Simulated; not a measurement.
# PBO4, r2SCAN: a self-consistent calculation at fixed positions

Program: an electronic-structure code (development build), plane waves with its own PAW datasets. The cell is strained, with displaced atoms. It was generated, and needn't be a real material.

## Input

Lengths are in Å, energies in eV and positions fractional. Keys for the starting density, mixing and convergence are left out.

```yaml
crystal:
  lattice:
    - [0.002005, 4.340376, -0.035188]
    - [4.47149, 0.002005, -0.012206]
    - [2.246102, 2.198158, -3.403404]
  atoms:
    - { symbol: P, position: [0.024229, 0.987942, 0.999921] }
    - { symbol: B, position: [0.737322, 0.231048, 0.524165] }
    - { symbol: O, position: [0.388464, 0.295561, 0.70052] }
    - { symbol: O, position: [0.697294, 0.084389, 0.311669] }
    - { symbol: O, position: [0.903882, 0.028532, 0.736089] }
    - { symbol: O, position: [0.997171, 0.624718, 0.286785] }
kpoints:
  mp_grid: { grid: [5, 5, 5], shift: [0.5, 0.0, 0.0] }
magnetization:
  spin_polarized: false
scf:
  occupations: { method: fermi_dirac }
  lower_state_search: "off"
hamiltonian:
  pseudopotentials: { kind: paw }
  xc: r2scan
basis:
  ecutwfc: 500
```

## Result

- Free energy: -3193.0904 eV per cell, -532.1817 eV per atom (its zero depends on the PAW datasets)
- Energy extrapolated to zero smearing: -3193.0904 eV per cell
- Valence electrons: 32
- k-points at the start of the run: 63
- Spin: not polarised

Electrons near each atom are the smooth valence density's integral over a sphere (radii in Å: P 1.39, B 1.15, O 0.95). The spheres may overlap, only waves up to 11 Å⁻¹ are summed, and the values aren't ionic charges.

| Atom | Electrons |
|---|---|
| P 1 | 9.64 |
| B 2 | 4.69 |
| O 3 | 6.07 |
| O 4 | 5.90 |
| O 5 | 6.13 |
| O 6 | 6.06 |

Long-wave Fourier components of the smooth valence density, as its integral over the cell times exp(-iG·r), in electrons:

| h k l | d, Å | Re | Im |
|---|---|---|---|
| 0 1 1 | 3.739 | 7.89 | 6.30 |
| 0 1 0 | 3.720 | 6.59 | -5.95 |
| 1 0 1 | 3.679 | 6.95 | -5.65 |
| 1 0 0 | 3.626 | 5.53 | 5.50 |
| 0 0 1 | 3.379 | -4.23 | 0.42 |
| 1 1 1 | 3.116 | 2.50 | 0.73 |
| 1 -1 0 | 3.113 | 0.85 | 0.09 |
| 1 1 2 | 2.308 | -0.39 | -9.55 |
| 1 -1 1 | 2.298 | 0.66 | 10.4 |
| 1 -1 -1 | 2.281 | 2.72 | -10.5 |
| 1 1 0 | 2.273 | 1.19 | 11.0 |
| 0 2 1 | 2.236 | -5.61 | 0.55 |
| 2 0 1 | 2.170 | -7.14 | 0.23 |
| 0 1 2 | 2.016 | -3.68 | 2.71 |

This state isn't known to be the ground state.
